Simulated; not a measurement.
# Te6Rb2Hf2Ag2, a composed functional +U: a self-consistent calculation at fixed positions

Program: an electronic-structure code (development build), plane waves with its own PAW datasets. The cell is strained, with displaced atoms. It was generated, and needn't be a real material.

## Input

Lengths are in Å, energies in eV and positions fractional. Keys for the starting density, mixing and convergence are left out.

```yaml
crystal:
  lattice:
    - [9.023837, -0.004416, 0.06283]
    - [-0.002069, 4.194763, -0.036899]
    - [-3.921631, -0.086564, 10.290584]
  atoms:
    - { symbol: Te, position: [0.135367, 0.784999, 0.871332] }
    - { symbol: Te, position: [0.900128, 0.254219, 0.111673] }
    - { symbol: Rb, position: [0.80145, 0.277722, 0.696949] }
    - { symbol: Rb, position: [0.241787, 0.729926, 0.277525] }
    - { symbol: Te, position: [0.471267, 0.306208, 0.135987] }
    - { symbol: Te, position: [0.545694, 0.807714, 0.898729] }
    - { symbol: Hf, position: [0.71029, 0.751976, 0.161837] }
    - { symbol: Hf, position: [0.290002, 0.307706, 0.820424] }
    - { symbol: Te, position: [0.768678, 0.705667, 0.430956] }
    - { symbol: Te, position: [0.25702, 0.218924, 0.573643] }
    - { symbol: Ag, position: [0.043178, 0.825727, 0.623609] }
    - { symbol: Ag, position: [0.896115, 0.283152, 0.383861] }
kpoints:
  mp_grid: { grid: [2, 4, 2], shift: [0.5, 0.5, 0.5] }
magnetization:
  spin_polarized: false
scf:
  occupations: { method: fermi_dirac }
  lower_state_search: "off"
hamiltonian:
  pseudopotentials: { kind: paw }
  xc: { exchange: r2scan, correlation: pbesol }
  hubbard:
    projectors: all-electron-ortho-atomic
    sites: [{ species: Hf, l: d, u_eff: 2.55 }]
basis:
  ecutwfc: 500
```

## Result

- Free energy: -95314.0594 eV per cell, -7942.8383 eV per atom (its zero depends on the PAW datasets)
- Energy extrapolated to zero smearing: -95314.0592 eV per cell
- Valence electrons: 204
- k-points at the start of the run: 8
- Spin: not polarised

Electrons near each atom are the smooth valence density's integral over a sphere (radii in Å: Te 1.40, Rb 1.40, Hf 1.40, Ag 1.40). The spheres may overlap, only waves up to 11 Å⁻¹ are summed, and the values aren't ionic charges.

| Atom | Electrons |
|---|---|
| Te 1 | 14.45 |
| Te 2 | 14.24 |
| Rb 3 | 7.49 |
| Rb 4 | 7.47 |
| Te 5 | 14.26 |
| Te 6 | 14.29 |
| Hf 7 | 23.79 |
| Hf 8 | 23.90 |
| Te 9 | 14.53 |
| Te 10 | 14.27 |
| Ag 11 | 18.23 |
| Ag 12 | 18.35 |

Eigenvalues of the Hubbard occupation matrices (for one spin):

- Hf 7 5d: 0.15 0.18 0.20 0.38 0.42
- Hf 8 5d: 0.14 0.22 0.25 0.37 0.40

Long-wave Fourier components of the smooth valence density, as its integral over the cell times exp(-iG·r), in electrons:

| h k l | d, Å | Re | Im |
|---|---|---|---|
| 0 0 1 | 10.316 | 9.93 | 0.76 |
| 1 0 0 | 8.454 | 16.3 | 4.67 |
| 1 0 -1 | 8.066 | -94.3 | -7.95 |
| 1 0 1 | 5.643 | 22.3 | 1.91 |
| 1 0 -2 | 5.304 | -12.8 | 13.0 |
| 0 0 2 | 5.158 | -13.1 | -5.41 |
| 2 0 -1 | 4.503 | -6.11 | -13.5 |
| 2 0 0 | 4.227 | -29.5 | 10.9 |
| 0 1 0 | 4.194 | -3.57 | -0.55 |
| 2 0 -2 | 4.033 | 20.5 | 11.7 |
| 0 1 -1 | 3.909 | -6.93 | -4.44 |
| 0 1 1 | 3.862 | 2.93 | 15.0 |
| 1 0 2 | 3.846 | 21.8 | 6.28 |
| 1 -1 0 | 3.768 | 32.6 | -1.92 |

This state isn't known to be the ground state.
